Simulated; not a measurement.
# Rh6As4I, r2SCAN: a self-consistent calculation at fixed positions

Program: an electronic-structure code (development build), plane waves with its own PAW datasets. The cell is a crystal's, with a point defect. It was generated, and needn't be a real material.

## Input

Lengths are in Å, energies in eV and positions fractional. Keys for the starting density, mixing and convergence are left out.

```yaml
crystal:
  lattice:
    - [7.453478, 0.012094, -0.011127]
    - [-3.716265, 6.417983, 0.021367]
    - [-0.005797, 0.009507, 3.892118]
  atoms:
    - { symbol: Rh, position: [0.22382, 0.82632, 0.472893] }
    - { symbol: Rh, position: [0.600494, 0.812423, 0.405366] }
    - { symbol: Rh, position: [0.190512, 0.421054, 0.541946] }
    - { symbol: As, position: [0.796139, 0.182125, 0.489982] }
    - { symbol: As, position: [0.3564, 0.175692, 0.512498] }
    - { symbol: As, position: [0.789361, 0.597316, 0.514135] }
    - { symbol: As, position: [0.287155, 0.627044, 0.008555] }
    - { symbol: I, position: [0.985662, 0.99741, 0.012228] }
    - { symbol: Rh, position: [0.537065, 0.471072, 0.033314] }
    - { symbol: Rh, position: [0.888076, 0.439753, 0.96086] }
    - { symbol: Rh, position: [0.537768, 0.038311, 0.9923] }
kpoints:
  mp_grid: { grid: [3, 3, 5], shift: [0.5, 0.0, 0.0] }
magnetization:
  spin_polarized: false
scf:
  occupations: { method: methfessel_paxton, width: 0.0213 }
  lower_state_search: "off"
hamiltonian:
  pseudopotentials: { kind: paw }
  xc: r2scan
basis:
  ecutwfc: 500
```

## Result

- Free energy: -65478.8336 eV per cell, -5952.6212 eV per atom (its zero depends on the PAW datasets)
- Energy extrapolated to zero smearing: -65478.8335 eV per cell
- Valence electrons: 179
- k-points at the start of the run: 23
- Spin: not polarised

Electrons near each atom are the smooth valence density's integral over a sphere (radii in Å: Rh 1.40, As 1.40, I 1.40). The spheres may overlap, only waves up to 11 Å⁻¹ are summed, and the values aren't ionic charges.

| Atom | Electrons |
|---|---|
| Rh 1 | 16.36 |
| Rh 2 | 16.37 |
| Rh 3 | 16.45 |
| As 4 | 14.34 |
| As 5 | 14.19 |
| As 6 | 14.22 |
| As 7 | 14.58 |
| I 8 | 15.07 |
| Rh 9 | 16.27 |
| Rh 10 | 16.40 |
| Rh 11 | 16.33 |

Long-wave Fourier components of the smooth valence density, as its integral over the cell times exp(-iG·r), in electrons:

| h k l | d, Å | Re | Im |
|---|---|---|---|
| 1 0 0 | 6.456 | -11.8 | 0.40 |
| 1 -1 0 | 6.438 | -14.5 | 6.22 |
| 0 1 0 | 6.424 | -8.81 | 1.65 |
| 0 0 1 | 3.892 | -8.67 | -5.26 |
| 2 -1 0 | 3.727 | 2.34 | 1.14 |
| 1 1 0 | 3.719 | 0.22 | -4.77 |
| 1 -2 0 | 3.708 | -1.60 | 0.07 |
| 1 -1 -1 | 3.338 | -6.08 | 4.94 |
| 0 1 1 | 3.336 | 3.50 | -8.78 |
| 1 0 -1 | 3.333 | -5.80 | -1.66 |
| 1 0 1 | 3.333 | 0.61 | 16.1 |
| 1 -1 1 | 3.323 | 3.25 | -3.89 |
| 0 1 -1 | 3.322 | -16.5 | 5.09 |
| 2 0 0 | 3.228 | -12.8 | 6.22 |

This state isn't known to be the ground state.
